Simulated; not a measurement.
# Pb2Cr2O8, a composed functional: a self-consistent calculation at fixed positions

Program: an electronic-structure code (development build), plane waves with its own PAW datasets. The cell is a known structure type with other elements put in, at an estimated volume. It was generated, and needn't be a real material.

## Input

Lengths are in Å, energies in eV and positions fractional. Keys for the starting density, mixing and convergence are left out.

```yaml
crystal:
  lattice:
    - [0.0, 5.404874, 0.0]
    - [5.404874, 0.0, 0.0]
    - [2.702437, 2.702437, -6.023909]
  atoms:
    - { symbol: Pb, position: [0.875, 0.625, 0.75] }
    - { symbol: Pb, position: [0.125, 0.375, 0.25] }
    - { symbol: Cr, position: [0.375, 0.125, 0.75] }
    - { symbol: Cr, position: [0.625, 0.875, 0.25] }
    - { symbol: O, position: [0.1573, 0.2791, 0.9122] }
    - { symbol: O, position: [0.7791, 0.9305, 0.4122] }
    - { symbol: O, position: [0.4305, 0.8087, 0.9122] }
    - { symbol: O, position: [0.3087, 0.6573, 0.4122] }
    - { symbol: O, position: [0.8427, 0.7209, 0.0878] }
    - { symbol: O, position: [0.2209, 0.0695, 0.5878] }
    - { symbol: O, position: [0.5695, 0.1913, 0.0878] }
    - { symbol: O, position: [0.6913, 0.3427, 0.5878] }
kpoints:
  mp_grid: { grid: [4, 4, 3], shift: [0.5, 0.5, 0.5] }
magnetization:
  spin_polarized: false
scf:
  occupations: { method: fermi_dirac }
  lower_state_search: "off"
hamiltonian:
  pseudopotentials: { kind: paw }
  xc:
    exchange: { pbe: { weight: 1.0, kappa: 1.018, mu: 0.219 } }
    correlation: pbe
basis:
  ecutwfc: 420
```

## Result

- Free energy: -35126.6579 eV per cell, -2927.2215 eV per atom (its zero depends on the PAW datasets)
- Energy extrapolated to zero smearing: -35126.6562 eV per cell
- Valence electrons: 104
- k-points at the start of the run: 24
- Spin: not polarised

Electrons near each atom are the smooth valence density's integral over a sphere (radii in Å: Pb 1.40, Cr 1.40, O 0.95). The spheres may overlap, only waves up to 11 Å⁻¹ are summed, and the values aren't ionic charges.

| Atom | Electrons |
|---|---|
| Pb 1 | 11.74 |
| Pb 2 | 11.74 |
| Cr 3 | 15.12 |
| Cr 4 | 15.12 |
| O 5 | 5.58 |
| O 6 | 5.58 |
| O 7 | 5.58 |
| O 8 | 5.58 |
| O 9 | 5.58 |
| O 10 | 5.58 |
| O 11 | 5.58 |
| O 12 | 5.58 |

Long-wave Fourier components of the smooth valence density, as its integral over the cell times exp(-iG·r), in electrons:

| h k l | d, Å | Re | Im |
|---|---|---|---|
| 0 1 0 | 4.931 | 7.22 | 0.00 |
| 0 1 1 | 4.931 | 7.22 | 0.00 |
| 1 0 0 | 4.931 | -7.22 | 0.00 |
| 1 0 1 | 4.931 | 7.22 | 0.00 |
| 1 1 0 | 3.227 | -36.2 | 0.00 |
| 1 1 2 | 3.227 | 36.2 | 0.00 |
| 1 -1 1 | 3.227 | 36.2 | 0.00 |
| 1 -1 -1 | 3.227 | -36.2 | 0.00 |
| 0 1 2 | 3.224 | -9.98 | 0.00 |
| 0 1 -1 | 3.224 | -9.98 | 0.00 |
| 1 0 2 | 3.224 | 9.98 | 0.00 |
| 1 0 -1 | 3.224 | -9.98 | 0.00 |
| 0 0 2 | 3.012 | -17.3 | 0.00 |
| 0 2 1 | 2.702 | 11.8 | 0.00 |

This state isn't known to be the ground state.
